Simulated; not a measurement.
# SnTe, HSE06 with spin-orbit coupling: a self-consistent calculation at fixed positions

Program: an electronic-structure code (development build), plane waves with its own PAW datasets. The cell is strained, with displaced atoms. It was generated, and needn't be a real material.

## Input

Lengths are in Å, energies in eV and positions fractional. Keys for the starting density, mixing and convergence are left out.

```yaml
crystal:
  lattice:
    - [-0.024418, 3.164788, 3.098012]
    - [3.138324, -0.015847, 3.089441]
    - [3.086816, 3.104709, 0.035661]
  atoms:
    - { symbol: Sn, position: [0.00042, 0.008321, 0.001307] }
    - { symbol: Te, position: [0.489588, 0.523108, 0.492355] }
kpoints:
  mp_grid: { grid: [3, 3, 3], shift: [0, 0, 0] }
magnetization:
  noncollinear: true
  spin_orbit: true
scf:
  occupations: { method: fermi_dirac, width: 0.0507 }
hamiltonian:
  pseudopotentials: { kind: paw_fr }
  xc: hse06
basis:
  ecutwfc: 420
```

## Result

The hybrid ran on the mesh above. Its free energy and density were then corrected to a 5×5×5 mesh, by adding the change that a PBE run showed between the two meshes.

- Free energy: -13009.0524 eV per cell, -6504.5262 eV per atom (its zero depends on the PAW datasets)
- Valence electrons: 30
- k-points at the start of the run: 14
- Spin: spinor wavefunctions, with every site's spin moment under 0.01 μB

Electrons near each atom are the smooth valence density's integral over a sphere (radii in Å: Sn 1.40, Te 1.40). The spheres may overlap, only waves up to 11 Å⁻¹ are summed, and the values aren't ionic charges.

| Atom | Electrons |
|---|---|
| Sn 1 | 12.06 |
| Te 2 | 14.13 |

Long-wave Fourier components of the smooth valence density, as its integral over the cell times exp(-iG·r), in electrons:

| h k l | d, Å | Re | Im |
|---|---|---|---|
| 1 0 0 | 3.631 | -1.53 | -0.73 |
| 0 1 0 | 3.618 | -1.44 | 1.08 |
| 1 1 1 | 3.594 | -1.55 | -0.24 |
| 0 0 1 | 3.539 | -1.50 | -0.58 |
| 1 0 1 | 3.142 | 18.1 | 1.03 |
| 0 1 1 | 3.124 | 18.0 | -1.45 |
| 1 1 0 | 3.076 | 17.8 | -1.22 |
| 1 -1 0 | 2.243 | 12.8 | 1.75 |
| 2 1 1 | 2.214 | 12.7 | -0.16 |
| 1 2 1 | 2.202 | 12.5 | -1.87 |
| 1 1 2 | 2.189 | 12.6 | -0.31 |
| 0 1 -1 | 2.182 | 12.4 | -1.54 |
| 1 0 -1 | 2.182 | 12.5 | 0.15 |
| 2 0 1 | 1.909 | -0.56 | -1.04 |

This state isn't known to be the ground state.
